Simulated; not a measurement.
# CaAg, PBE: a self-consistent calculation at fixed positions

Program: an electronic-structure code (development build), plane waves with its own PAW datasets. The cell is a known structure type with other elements put in, then strained and with its atoms displaced. It was generated, and needn't be a real material.

## Input

Lengths are in Å, energies in eV and positions fractional. Keys for the starting density, mixing and convergence are left out.

```yaml
crystal:
  lattice:
    - [3.822985, 0.001707, -0.000429]
    - [0.001707, 3.827244, -0.002881]
    - [-0.000429, -0.002881, 3.831353]
  atoms:
    - { symbol: Ca, position: [0.510696, 0.514427, 0.512283] }
    - { symbol: Ag, position: [0.9842, 0.989647, 0.014862] }
kpoints:
  mp_grid: { grid: [5, 5, 5], shift: [0.5, 0.0, 0.5] }
magnetization:
  spin_polarized: false
scf:
  occupations: { method: gaussian, width: 0.0497 }
  lower_state_search: "off"
hamiltonian:
  pseudopotentials: { kind: paw }
  xc: pbe
basis:
  ecutwfc: 420
```

## Result

- Free energy: -9408.0136 eV per cell, -4704.0068 eV per atom (its zero depends on the PAW datasets)
- Energy extrapolated to zero smearing: -9408.0123 eV per cell
- Valence electrons: 29
- k-points at the start of the run: 63
- Spin: not polarised

Electrons near each atom are the smooth valence density's integral over a sphere (radii in Å: Ca 1.40, Ag 1.40). The spheres may overlap, only waves up to 11 Å⁻¹ are summed, and the values aren't ionic charges.

| Atom | Electrons |
|---|---|
| Ca 1 | 8.36 |
| Ag 2 | 17.97 |

Long-wave Fourier components of the smooth valence density, as the integral over the cell of the density times exp(-iG·r), in electrons:

| h k l | d, Å | Re | Im |
|---|---|---|---|
| 0 0 1 | 3.831 | 7.99 | -0.86 |
| 0 1 0 | 3.827 | 8.03 | 1.56 |
| 1 0 0 | 3.823 | 7.97 | 1.91 |
| 0 1 -1 | 2.710 | 16.6 | 1.77 |
| 1 0 -1 | 2.707 | 16.5 | 2.28 |
| 1 1 0 | 2.706 | 16.5 | 1.10 |
| 1 0 1 | 2.706 | 16.6 | -0.66 |
| 0 1 1 | 2.706 | 16.6 | -1.18 |
| 1 -1 0 | 2.704 | 16.7 | 0.52 |
| 1 1 -1 | 2.212 | 4.98 | 2.74 |
| 1 -1 1 | 2.210 | 5.27 | -0.33 |
| 1 1 1 | 2.209 | 5.36 | 1.64 |
| 1 -1 -1 | 2.208 | 5.22 | 0.78 |
| 0 0 2 | 1.916 | 11.1 | -1.98 |

This state isn't known to be the ground state.
